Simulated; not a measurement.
# V2O8Mo, PBE +U: a self-consistent calculation at fixed positions

Program: an electronic-structure code (development build), plane waves with its own PAW datasets. The cell matches entry 1538319 of the Crystallography Open Database, at 1.017 times its volume per atom.

## Input

Lengths are in Å, energies in eV and positions fractional. Keys for the starting density, mixing and convergence are left out.

```yaml
crystal:
  lattice:
    - [9.7552866, 1.82031637, 0.0]
    - [9.7552866, -1.82031637, 0.0]
    - [0.0, 0.0, -4.15353955]
  atoms:
    - { symbol: V, position: [0.1866, 0.1866, 0.0246] }
    - { symbol: V, position: [0.8134, 0.8134, 0.0246] }
    - { symbol: O, position: [0.189, 0.189, 0.4823] }
    - { symbol: O, position: [0.811, 0.811, 0.4823] }
    - { symbol: O, position: [0.0961, 0.0961, 0.9064] }
    - { symbol: O, position: [0.9039, 0.9039, 0.9064] }
    - { symbol: Mo, position: [0.0, 0.0, 0.0284] }
    - { symbol: O, position: [0.7018, 0.7018, 0.8885] }
    - { symbol: O, position: [0.2982, 0.2982, 0.8885] }
    - { symbol: O, position: [0.0, 0.0, 0.4446] }
    - { symbol: O, position: [0.5, 0.5, 0.0704] }
kpoints:
  mp_grid: { grid: [5, 5, 4], shift: [0.0, 0.0, 0.0] }
magnetization:
  spin_polarized: true
scf:
  occupations: { method: gaussian, width: 0.0125 }
hamiltonian:
  pseudopotentials: { kind: paw }
  xc: pbe
  hubbard:
    projectors: all-electron-ortho-atomic
    sites:
      - { species: Mo, l: d, u_eff: 1.52 }
      - { species: V, l: d, u_eff: 1.84 }
basis:
  ecutwfc: 420
```

## Result

- Free energy: -15314.0265 eV per cell, -1392.1842 eV per atom (its zero depends on the PAW datasets)
- Energy extrapolated to zero smearing: -15314.0264 eV per cell
- Valence electrons: 88
- k-points at the start of the run: 27
- Spin: collinear
- Total spin moment of the cell: about 0.0 μB

Electrons near each atom are the smooth valence density's integral over a sphere (radii in Å: V 1.40, O 0.95, Mo 1.40). The spheres may overlap, only waves up to 11 Å⁻¹ are summed, and the values aren't ionic charges. The spin moments are the program's own, from other spheres that don't overlap.

| Atom | Electrons | Spin moment, μB |
|---|---|---|
| V 1 | 12.90 | -0.02 |
| V 2 | 12.90 | -0.02 |
| O 3 | 5.46 | 0.02 |
| O 4 | 5.46 | 0.02 |
| O 5 | 5.68 | 0.00 |
| O 6 | 5.68 | 0.00 |
| Mo 7 | 14.03 | 0.00 |
| O 8 | 5.63 | 0.01 |
| O 9 | 5.63 | 0.01 |
| O 10 | 5.72 | 0.00 |
| O 11 | 5.87 | 0.00 |

Long-wave Fourier components of the smooth valence density, as the integral over the cell of the density times exp(-iG·r), in electrons:

| h k l | d, Å | Re | Im |
|---|---|---|---|
| 1 1 0 | 9.755 | -6.37 | 0.00 |
| 2 2 0 | 4.878 | 16.9 | 0.00 |
| 0 0 1 | 4.154 | 34.6 | 2.43 |
| 1 1 1 | 3.822 | -0.22 | -6.00 |
| 1 1 -1 | 3.822 | -0.22 | 6.00 |
| 0 1 0 | 3.579 | 24.4 | 0.00 |
| 1 0 0 | 3.579 | 24.4 | 0.00 |
| 3 3 0 | 3.252 | 29.9 | 0.00 |
| 1 2 0 | 3.177 | -11.1 | 0.00 |
| 2 1 0 | 3.177 | -11.1 | 0.00 |
| 2 2 1 | 3.162 | 3.60 | -6.75 |
| 2 2 -1 | 3.162 | 3.60 | 6.75 |
| 0 1 1 | 2.711 | 5.45 | -0.02 |
| 0 1 -1 | 2.711 | 5.45 | 0.02 |

This state isn't known to be the ground state.
